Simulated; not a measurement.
# Pd2YbSi2, a composed functional: a self-consistent calculation at fixed positions

Program: an electronic-structure code (development build), plane waves with its own PAW datasets. The cell matches entry 1539165 of the Crystallography Open Database, at 0.988 times its volume per atom.

## Input

Lengths are in Å, energies in eV and positions fractional. Keys for the starting density, mixing and convergence are left out.

```yaml
crystal:
  lattice:
    - [-2.03656341, 2.03656341, 4.9066738]
    - [2.03656341, -2.03656341, 4.9066738]
    - [2.03656341, 2.03656341, -4.9066738]
  atoms:
    - { symbol: Pd, position: [0.75, 0.25, 0.5], spin: 1.0 }
    - { symbol: Pd, position: [0.25, 0.75, 0.5], spin: 1.0 }
    - { symbol: Yb, position: [0.0, 0.0, 0.0], spin: 1.0 }
    - { symbol: Si, position: [0.375, 0.375, 0.0], spin: 0.0 }
    - { symbol: Si, position: [0.625, 0.625, 0.0], spin: 0.0 }
kpoints:
  mp_grid: { grid: [3, 3, 4], shift: [0, 0, 0] }
magnetization:
  spin_polarized: true
scf:
  occupations: { method: methfessel_paxton, width: 0.1136 }
hamiltonian:
  pseudopotentials: { kind: paw }
  xc:
    exchange: hjs_pbesol
    correlation: pbesol
    exx: { coeff: 0.267, omega: 0.279 }
basis:
  ecutwfc: 420
```

## Result

The hybrid ran on the mesh above. Its free energy and density were then corrected to a 5×5×6 mesh, by adding the change that a PBEsol run showed between the two meshes.

- Free energy: -28822.5239 eV per cell, -5764.5048 eV per atom (its zero depends on the PAW datasets)
- Valence electrons: 68
- k-points at the start of the run: 14
- Spin: collinear, with every site's spin moment under 0.01 μB

Electrons near each atom are the smooth valence density's integral over a sphere (radii in Å: Pd 1.40, Yb 1.40, Si 1.40). The spheres may overlap, only waves up to 11 Å⁻¹ are summed, and the values aren't ionic charges.

| Atom | Electrons |
|---|---|
| Pd 1 | 17.77 |
| Pd 2 | 17.77 |
| Yb 3 | 22.15 |
| Si 4 | 3.83 |
| Si 5 | 3.83 |

Long-wave Fourier components of the smooth valence density, as its integral over the cell times exp(-iG·r), in electrons:

| h k l | d, Å | Re | Im |
|---|---|---|---|
| 1 1 -1 | 4.907 | -9.88 | 0.00 |
| 0 1 0 | 3.762 | 16.0 | 0.00 |
| 0 1 -1 | 3.762 | 16.0 | 0.00 |
| 1 0 0 | 3.762 | 16.0 | 0.00 |
| 1 0 -1 | 3.762 | 16.0 | 0.00 |
| 0 0 1 | 2.880 | -4.61 | 0.00 |
| 1 -1 0 | 2.880 | -4.61 | 0.00 |
| 1 2 -2 | 2.550 | 15.7 | 0.00 |
| 1 2 -1 | 2.550 | 15.6 | 0.00 |
| 2 1 -2 | 2.550 | 15.7 | 0.00 |
| 2 1 -1 | 2.550 | 15.6 | 0.00 |
| 0 2 -1 | 2.484 | 34.1 | 0.00 |
| 1 1 0 | 2.484 | 34.1 | 0.00 |
| 1 1 -2 | 2.484 | 34.1 | 0.00 |

This state isn't known to be the ground state.
